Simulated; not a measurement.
# B2Al2Te4, a composed functional: a self-consistent calculation at fixed positions

Program: an electronic-structure code (development build), plane waves with its own PAW datasets. The cell is a known structure type with other elements put in, at an estimated volume. It was generated, and needn't be a real material.

## Input

Lengths are in Å, energies in eV and positions fractional. Keys for the starting density, mixing and convergence are left out.

```yaml
crystal:
  lattice:
    - [0.0, 5.941465, 0.0]
    - [5.941465, 0.0, 0.0]
    - [2.970732, 2.970732, -5.352013]
  atoms:
    - { symbol: B, position: [0.0, 0.0, 0.0] }
    - { symbol: B, position: [0.75, 0.25, 0.5] }
    - { symbol: Al, position: [0.5, 0.5, 0.0] }
    - { symbol: Al, position: [0.25, 0.75, 0.5] }
    - { symbol: Te, position: [0.375, 0.425, 0.75] }
    - { symbol: Te, position: [0.575, 0.125, 0.25] }
    - { symbol: Te, position: [0.875, 0.825, 0.75] }
    - { symbol: Te, position: [0.175, 0.625, 0.25] }
kpoints:
  mp_grid: { grid: [4, 4, 4], shift: [0.0, 0.0, 0.0] }
magnetization:
  spin_polarized: false
scf:
  occupations: { method: gaussian, width: 0.0751 }
  lower_state_search: "off"
hamiltonian:
  pseudopotentials: { kind: paw }
  xc: { exchange: rpw86, correlation: lda }
basis:
  ecutwfc: 420
```

## Result

- Free energy: -29802.1842 eV per cell, -3725.2730 eV per atom (its zero depends on the PAW datasets)
- Energy extrapolated to zero smearing: -29802.1830 eV per cell
- Valence electrons: 76
- k-points at the start of the run: 13
- Spin: not polarised

Electrons near each atom are the smooth valence density's integral over a sphere (radii in Å: B 1.15, Al 1.40, Te 1.40). The spheres may overlap, only waves up to 11 Å⁻¹ are summed, and the values aren't ionic charges.

| Atom | Electrons |
|---|---|
| B 1 | 2.26 |
| B 2 | 2.26 |
| Al 3 | 3.08 |
| Al 4 | 3.08 |
| Te 5 | 14.47 |
| Te 6 | 14.47 |
| Te 7 | 14.47 |
| Te 8 | 14.47 |

Long-wave Fourier components of the smooth valence density, as its integral over the cell times exp(-iG·r), in electrons:

| h k l | d, Å | Re | Im |
|---|---|---|---|
| 0 1 0 | 5.195 | -5.16 | 5.16 |
| 0 1 1 | 5.195 | -5.16 | -5.16 |
| 1 0 0 | 5.195 | -5.16 | -5.16 |
| 1 0 1 | 5.195 | -5.16 | 5.16 |
| 1 1 0 | 3.305 | 4.61 | 39.0 |
| 1 1 2 | 3.305 | 4.61 | -39.0 |
| 1 -1 1 | 3.305 | 4.61 | 39.0 |
| 1 -1 -1 | 3.305 | 4.61 | -39.0 |
| 0 1 2 | 3.059 | 5.01 | -5.01 |
| 1 0 2 | 3.059 | 5.01 | 5.01 |
| 0 1 -1 | 3.059 | 5.01 | 5.01 |
| 1 0 -1 | 3.059 | 5.01 | -5.01 |
| 0 2 1 | 2.971 | -30.1 | 0.00 |
| 2 0 1 | 2.971 | -30.1 | 0.00 |

This state isn't known to be the ground state.
